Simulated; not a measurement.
# Sr4Cu4Ge4, r2SCAN: a self-consistent calculation at fixed positions

Program: an electronic-structure code (development build), plane waves with its own PAW datasets. The cell is disordered. It was generated, and needn't be a real material.

## Input

Lengths are in Å, energies in eV and positions fractional. Keys for the starting density, mixing and convergence are left out.

```yaml
crystal:
  lattice:
    - [6.689264, -2.143952, 4.431101]
    - [-0.571582, 7.179368, 3.482888]
    - [-1.689962, -0.726847, 4.983388]
  atoms:
    - { symbol: Sr, position: [0.510808, 0.693231, 0.896801] }
    - { symbol: Sr, position: [0.784746, 0.617327, 0.313832] }
    - { symbol: Sr, position: [0.361895, 0.019085, 0.431079] }
    - { symbol: Sr, position: [0.138155, 0.385375, 0.311391] }
    - { symbol: Cu, position: [0.704244, 0.992316, 0.018834] }
    - { symbol: Cu, position: [0.965378, 0.972049, 0.585569] }
    - { symbol: Cu, position: [0.596962, 0.316644, 0.886205] }
    - { symbol: Cu, position: [0.917428, 0.471588, 0.825464] }
    - { symbol: Ge, position: [0.301525, 0.266251, 0.779942] }
    - { symbol: Ge, position: [0.246332, 0.615026, 0.624872] }
    - { symbol: Ge, position: [0.704599, 0.135649, 0.491765] }
    - { symbol: Ge, position: [0.983196, 0.146873, 0.058501] }
kpoints:
  mp_grid: { grid: [3, 3, 4], shift: [0.0, 0.5, 0.5] }
magnetization:
  spin_polarized: false
scf:
  occupations: { method: fermi_dirac, width: 0.0301 }
  lower_state_search: "off"
hamiltonian:
  pseudopotentials: { kind: paw }
  xc: r2scan
basis:
  ecutwfc: 500
```

## Result

- Free energy: -57955.5363 eV per cell, -4829.6280 eV per atom (its zero depends on the PAW datasets)
- Energy extrapolated to zero smearing: -57955.5299 eV per cell
- Valence electrons: 172
- k-points at the start of the run: 18
- Spin: not polarised

Electrons near each atom are the smooth valence density's integral over a sphere (radii in Å: Sr 1.40, Cu 1.40, Ge 1.40). The spheres may overlap, only waves up to 11 Å⁻¹ are summed, and the values aren't ionic charges.

| Atom | Electrons |
|---|---|
| Sr 1 | 8.06 |
| Sr 2 | 8.02 |
| Sr 3 | 8.09 |
| Sr 4 | 8.14 |
| Cu 5 | 18.38 |
| Cu 6 | 18.24 |
| Cu 7 | 18.26 |
| Cu 8 | 18.33 |
| Ge 9 | 12.87 |
| Ge 10 | 12.86 |
| Ge 11 | 12.73 |
| Ge 12 | 12.85 |

Long-wave Fourier components of the smooth valence density, as its integral over the cell times exp(-iG·r), in electrons:

| h k l | d, Å | Re | Im |
|---|---|---|---|
| 1 0 0 | 7.875 | 12.2 | 25.0 |
| 0 1 0 | 7.516 | 8.89 | -33.3 |
| 1 -1 0 | 5.920 | -4.87 | 18.8 |
| 1 1 0 | 5.056 | 7.18 | 21.6 |
| 0 1 1 | 4.859 | -0.29 | -35.0 |
| 1 0 1 | 4.824 | -7.60 | 22.7 |
| 0 0 1 | 4.800 | 9.76 | 36.7 |
| 1 1 1 | 4.602 | -21.3 | 1.43 |
| 2 0 0 | 3.938 | -5.12 | 0.90 |
| 1 -1 -1 | 3.787 | -12.9 | 9.87 |
| 0 2 0 | 3.758 | 23.9 | -10.4 |
| 2 -1 0 | 3.737 | 13.6 | -1.72 |
| 1 -1 1 | 3.673 | 11.8 | 3.78 |
| 2 0 1 | 3.656 | 2.13 | -4.86 |

This state isn't known to be the ground state.
